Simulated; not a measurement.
# Ba2Mg2F8, PBE: a self-consistent calculation at fixed positions

Program: an electronic-structure code (development build), plane waves with its own PAW datasets. The cell is strained, with displaced atoms. It was generated, and needn't be a real material.

## Input

Lengths are in Å, energies in eV and positions fractional. Keys for the starting density, mixing and convergence are left out.

```yaml
crystal:
  lattice:
    - [4.195304, -4.7e-05, 0.001642]
    - [2.097734, -7.37469, -0.000606]
    - [-0.002317, -0.001146, -5.916405]
  atoms:
    - { symbol: Ba, position: [0.85724, 0.263281, 0.485995] }
    - { symbol: Ba, position: [0.085615, 0.725949, 0.974287] }
    - { symbol: Mg, position: [0.405313, 0.163264, 0.996716] }
    - { symbol: Mg, position: [0.52496, 0.820563, 0.509937] }
    - { symbol: F, position: [0.249259, 0.388745, 0.232112] }
    - { symbol: F, position: [0.634951, 0.5959, 0.680168] }
    - { symbol: F, position: [0.339382, 0.338401, 0.708799] }
    - { symbol: F, position: [0.707365, 0.697756, 0.223051] }
    - { symbol: F, position: [0.528921, 0.025153, 0.274773] }
    - { symbol: F, position: [0.523116, 0.948671, 0.816777] }
    - { symbol: F, position: [0.912777, 0.188891, 0.996678] }
    - { symbol: F, position: [0.13085, 0.824714, 0.525458] }
kpoints:
  mp_grid: { grid: [5, 3, 3], shift: [0.5, 0.5, 0.0] }
magnetization:
  spin_polarized: false
scf:
  occupations: { method: fermi_dirac }
  lower_state_search: "off"
hamiltonian:
  pseudopotentials: { kind: paw }
  xc: pbe
basis:
  ecutwfc: 420
```

## Result

- Free energy: -22233.6946 eV per cell, -1852.8079 eV per atom (its zero depends on the PAW datasets)
- Energy extrapolated to zero smearing: -22233.6946 eV per cell
- Valence electrons: 96
- k-points at the start of the run: 23
- Spin: not polarised

Electrons near each atom are the smooth valence density's integral over a sphere (radii in Å: Ba 1.40, Mg 1.40, F 0.96). The spheres may overlap, only waves up to 11 Å⁻¹ are summed, and the values aren't ionic charges.

| Atom | Electrons |
|---|---|
| Ba 1 | 7.35 |
| Ba 2 | 7.40 |
| Mg 3 | 9.63 |
| Mg 4 | 10.58 |
| F 5 | 6.70 |
| F 6 | 6.73 |
| F 7 | 6.72 |
| F 8 | 6.77 |
| F 9 | 6.75 |
| F 10 | 6.76 |
| F 11 | 6.72 |
| F 12 | 6.80 |

Long-wave Fourier components of the smooth valence density, as its integral over the cell times exp(-iG·r), in electrons:

| h k l | d, Å | Re | Im |
|---|---|---|---|
| 0 1 0 | 7.375 | 8.79 | 1.34 |
| 0 0 1 | 5.916 | -0.99 | 1.21 |
| 0 1 1 | 4.616 | 2.02 | -14.0 |
| 0 1 -1 | 4.614 | 5.25 | -11.7 |
| 1 1 0 | 4.035 | -18.0 | -2.32 |
| 1 0 0 | 4.035 | -18.3 | -1.94 |
| 0 2 0 | 3.687 | -19.3 | 3.00 |
| 1 0 -1 | 3.335 | 1.77 | 0.74 |
| 1 1 -1 | 3.335 | -10.8 | 3.48 |
| 1 1 1 | 3.333 | -3.70 | 18.5 |
| 1 0 1 | 3.332 | 5.97 | -7.49 |
| 1 2 0 | 3.191 | 4.48 | -0.50 |
| 1 -1 0 | 3.191 | -0.40 | 4.54 |
| 0 2 1 | 3.130 | -2.70 | -19.0 |

This state isn't known to be the ground state.
